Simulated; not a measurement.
# Dy4Ge4Al2, PBE: a self-consistent calculation at fixed positions

Program: an electronic-structure code (development build), plane waves with its own PAW datasets. The cell is a slab in vacuum. It was generated, and needn't be a real material.

## Input

Lengths are in Å, energies in eV and positions fractional. Keys for the starting density, mixing and convergence are left out.

```yaml
crystal:
  lattice:
    - [6.94193, 0.0, 0.0]
    - [0.042198, -6.997793, 0.0]
    - [0.0, 0.0, 12.403419]
  atoms:
    - { symbol: Dy, position: [0.683785, 0.167882, 0.094051] }
    - { symbol: Dy, position: [0.169392, 0.333964, 0.098744] }
    - { symbol: Dy, position: [0.302669, 0.828686, 0.08151] }
    - { symbol: Dy, position: [0.847246, 0.670665, 0.083391] }
    - { symbol: Ge, position: [0.161749, 0.652249, 0.259527] }
    - { symbol: Ge, position: [0.619283, 0.868182, 0.255231] }
    - { symbol: Ge, position: [0.881863, 0.378152, 0.258791] }
    - { symbol: Ge, position: [0.4082, 0.115746, 0.262868] }
    - { symbol: Al, position: [0.003572, 0.98563, 0.273019] }
    - { symbol: Al, position: [0.509856, 0.496672, 0.252575] }
kpoints:
  mp_grid: { grid: [3, 3, 1], shift: [0.0, 0.0, 0.0] }
magnetization:
  spin_polarized: false
scf:
  occupations: { method: fermi_dirac }
  lower_state_search: "off"
hamiltonian:
  pseudopotentials: { kind: paw }
  xc: pbe
basis:
  ecutwfc: 420
```

## Result

- Free energy: -60660.0167 eV per cell, -6066.0017 eV per atom (its zero depends on the PAW datasets)
- Energy extrapolated to zero smearing: -60658.4462 eV per cell
- Valence electrons: 142
- k-points at the start of the run: 5
- Spin: not polarised

Electrons near each atom are the smooth valence density's integral over a sphere (radii in Å: Dy 1.40, Ge 1.40, Al 1.40). The spheres may overlap, only waves up to 11 Å⁻¹ are summed, and the values aren't ionic charges.

| Atom | Electrons |
|---|---|
| Dy 1 | 17.94 |
| Dy 2 | 17.95 |
| Dy 3 | 17.96 |
| Dy 4 | 17.94 |
| Ge 5 | 12.96 |
| Ge 6 | 13.04 |
| Ge 7 | 12.88 |
| Ge 8 | 13.03 |
| Al 9 | 1.81 |
| Al 10 | 1.92 |

Long-wave Fourier components of the smooth valence density, as the integral over the cell of the density times exp(-iG·r), in electrons:

| h k l | d, Å | Re | Im |
|---|---|---|---|
| 0 0 1 | 12.403 | 61.5 | -101 |
| 0 1 0 | 6.998 | 1.33 | 3.12 |
| 1 0 0 | 6.942 | 2.01 | -1.98 |
| 0 0 2 | 6.202 | -24.3 | -57.0 |
| 0 1 1 | 6.095 | 0.25 | 0.87 |
| 0 1 -1 | 6.095 | -0.98 | 3.10 |
| 1 0 1 | 6.058 | 3.50 | -0.07 |
| 1 0 -1 | 6.058 | 6.08 | -1.38 |
| 1 1 0 | 4.943 | -28.5 | 3.30 |
| 1 -1 0 | 4.913 | -40.6 | -0.49 |
| 0 1 2 | 4.641 | -2.23 | 3.16 |
| 0 1 -2 | 4.641 | 0.41 | 1.12 |
| 1 0 2 | 4.625 | 5.15 | -4.99 |
| 1 0 -2 | 4.625 | 6.00 | 4.95 |

This state isn't known to be the ground state. Spin polarisation was switched off, and a magnetic state may lie much lower.
